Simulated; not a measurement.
# Se4Cr3, PBE with spin-orbit coupling: a self-consistent calculation at fixed positions

Program: an electronic-structure code (development build), plane waves with its own PAW datasets. The cell matches entry 1534361 of the Crystallography Open Database, at 1.011 times its volume per atom.

## Input

Lengths are in Å, energies in eV and positions fractional. Keys for the starting density, mixing and convergence are left out.

```yaml
crystal:
  lattice:
    - [0.0, 3.633104, 0.0]
    - [6.342877, 0.0, 0.0]
    - [-2.999308, 1.816552, -5.903794]
  atoms:
    - { symbol: Se, position: [0.866, 0.47, 0.268] }
    - { symbol: Se, position: [0.134, 0.53, 0.732] }
    - { symbol: Cr, position: [0.24, 0.782, 0.52], spin: 3, spin_axis: [-0.4368, 0.26455, -0.85978] }
    - { symbol: Cr, position: [0.76, 0.218, 0.48], spin: -3, spin_axis: [-0.4368, 0.26455, -0.85978] }
    - { symbol: Se, position: [0.379, 0.95, 0.242] }
    - { symbol: Se, position: [0.621, 0.05, 0.758] }
    - { symbol: Cr, position: [0.5, 0.5, 0.0], spin: 3, spin_axis: [-0.4368, 0.26455, -0.85978] }
kpoints:
  mp_grid: { grid: [5, 3, 3], shift: [0.5, 0.5, 0.0] }
magnetization:
  noncollinear: true
  spin_orbit: true
scf:
  occupations: { method: gaussian, width: 0.2545 }
hamiltonian:
  pseudopotentials: { kind: paw_fr }
  xc: pbe
basis:
  ecutwfc: 420
```

## Result

- Free energy: -32014.0103 eV per cell, -4573.4300 eV per atom (its zero depends on the PAW datasets)
- Energy extrapolated to zero smearing: -32013.9722 eV per cell
- Valence electrons: 106
- k-points at the start of the run: 45
- Spin: spinor wavefunctions
- Total spin moment of the cell: about (-6.9, -0.3, 5.5) μB

Electrons near each atom are the smooth valence density's integral over a sphere (radii in Å: Se 1.40, Cr 1.40). The spheres may overlap, only waves up to 11 Å⁻¹ are summed, and the values aren't ionic charges. The spin moments are the program's own, under a smooth weight round each atom that overlaps its neighbours', so an atom can show some of a neighbour's spin and they needn't add up to the total.

| Atom | Electrons | Spin moment (x, y, z), μB |
|---|---|---|
| Se 1 | 15.13 | 0.01, 0.00, -0.01 |
| Se 2 | 15.13 | 0.01, 0.00, -0.01 |
| Cr 3 | 13.31 | -1.87, -0.11, 2.12 |
| Cr 4 | 13.31 | -1.29, -0.33, 2.47 |
| Se 5 | 15.14 | 0.02, 0.00, -0.02 |
| Se 6 | 15.14 | 0.02, 0.00, -0.02 |
| Cr 7 | 13.22 | -2.93, 0.13, 0.37 |

Long-wave Fourier components of the smooth valence density, as its integral over the cell times exp(-iG·r), in electrons:

| h k l | d, Å | Re | Im |
|---|---|---|---|
| 0 0 1 | 5.904 | -14.0 | 0.00 |
| 0 1 0 | 5.655 | -8.15 | 0.00 |
| 0 1 -1 | 5.519 | -13.0 | 0.00 |
| 1 0 0 | 3.472 | -10.3 | 0.00 |
| 1 0 1 | 3.472 | -10.3 | 0.00 |
| 0 1 1 | 3.389 | -9.94 | 0.00 |
| 0 1 -2 | 3.301 | -12.3 | 0.00 |
| 0 2 -1 | 3.170 | 5.40 | 0.00 |
| 1 1 0 | 3.152 | 6.55 | 0.00 |
| 1 -1 1 | 3.152 | 6.55 | 0.00 |
| 0 0 2 | 2.952 | -15.2 | 0.00 |
| 0 2 0 | 2.828 | 28.8 | 0.00 |
| 1 1 1 | 2.798 | -43.5 | 0.00 |
| 1 -1 0 | 2.798 | -43.5 | 0.00 |

A later search on this cell and these settings reached a state 1.6 meV per atom lower, so the state above isn't the ground state.
